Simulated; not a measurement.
# K6Mo3, a composed functional: a self-consistent calculation at fixed positions

Program: an electronic-structure code (development build), plane waves with its own PAW datasets. The cell is a known structure type with other elements put in, at an estimated volume. It was generated, and needn't be a real material.

## Input

Lengths are in Å, energies in eV and positions fractional. Keys for the starting density, mixing and convergence are left out.

```yaml
crystal:
  lattice:
    - [0.0, 3.75281974, 0.0]
    - [3.20222092, -1.87640987, 6.90760436]
    - [6.72203952, 0.0, -6.90760436]
  atoms:
    - { symbol: K, position: [0.9944, 0.9888, 0.6913] }
    - { symbol: K, position: [0.0056, 0.0112, 0.3087] }
    - { symbol: Mo, position: [0.6396, 0.2792, 0.2903] }
    - { symbol: Mo, position: [0.3604, 0.7208, 0.7097] }
    - { symbol: K, position: [0.2972, 0.5944, 0.3765] }
    - { symbol: K, position: [0.7028, 0.4056, 0.6235] }
    - { symbol: Mo, position: [0.0, 0.0, 0.0] }
    - { symbol: K, position: [0.6483, 0.2966, 0.0115] }
    - { symbol: K, position: [0.3517, 0.7034, 0.9885] }
kpoints:
  mp_grid: { grid: [5, 3, 2], shift: [0.0, 0.5, 0.5] }
magnetization:
  spin_polarized: false
scf:
  occupations: { method: fermi_dirac, width: 0.1423 }
  lower_state_search: "off"
hamiltonian:
  pseudopotentials: { kind: paw }
  xc: { exchange: { slater: 0.28, b88: 0.72 }, correlation: pbesol }
basis:
  ecutwfc: 420
```

## Result

- Free energy: -23932.2115 eV per cell, -2659.1346 eV per atom (its zero depends on the PAW datasets)
- Energy extrapolated to zero smearing: -23931.5996 eV per cell
- Valence electrons: 96
- k-points at the start of the run: 15
- Spin: not polarised

Electrons near each atom are the smooth valence density's integral over a sphere (radii in Å: K 1.40, Mo 1.40). The spheres may overlap, only waves up to 11 Å⁻¹ are summed, and the values aren't ionic charges.

| Atom | Electrons |
|---|---|
| K 1 | 8.06 |
| K 2 | 8.06 |
| Mo 3 | 12.48 |
| Mo 4 | 12.48 |
| K 5 | 8.01 |
| K 6 | 8.01 |
| Mo 7 | 12.39 |
| K 8 | 8.06 |
| K 9 | 8.06 |

Long-wave Fourier components of the smooth valence density, as its integral over the cell times exp(-iG·r), in electrons:

| h k l | d, Å | Re | Im |
|---|---|---|---|
| 0 0 1 | 9.004 | 5.27 | 0.00 |
| 0 1 0 | 7.112 | 6.11 | 0.00 |
| 0 1 -1 | 6.908 | 32.7 | 0.00 |
| 0 1 1 | 4.809 | -6.29 | 0.00 |
| 0 1 -2 | 4.622 | -1.31 | 0.00 |
| 0 0 2 | 4.502 | -4.43 | 0.00 |
| 0 2 -1 | 3.804 | -1.27 | 0.00 |
| 1 0 0 | 3.629 | -1.33 | 0.00 |
| 1 -1 0 | 3.629 | -1.33 | 0.00 |
| 0 2 0 | 3.556 | -1.71 | 0.00 |
| 1 0 -1 | 3.477 | -2.67 | 0.00 |
| 1 -1 1 | 3.477 | -2.67 | 0.00 |
| 0 2 -2 | 3.454 | -4.03 | 0.00 |
| 0 1 2 | 3.308 | 0.94 | 0.00 |

This state isn't known to be the ground state.
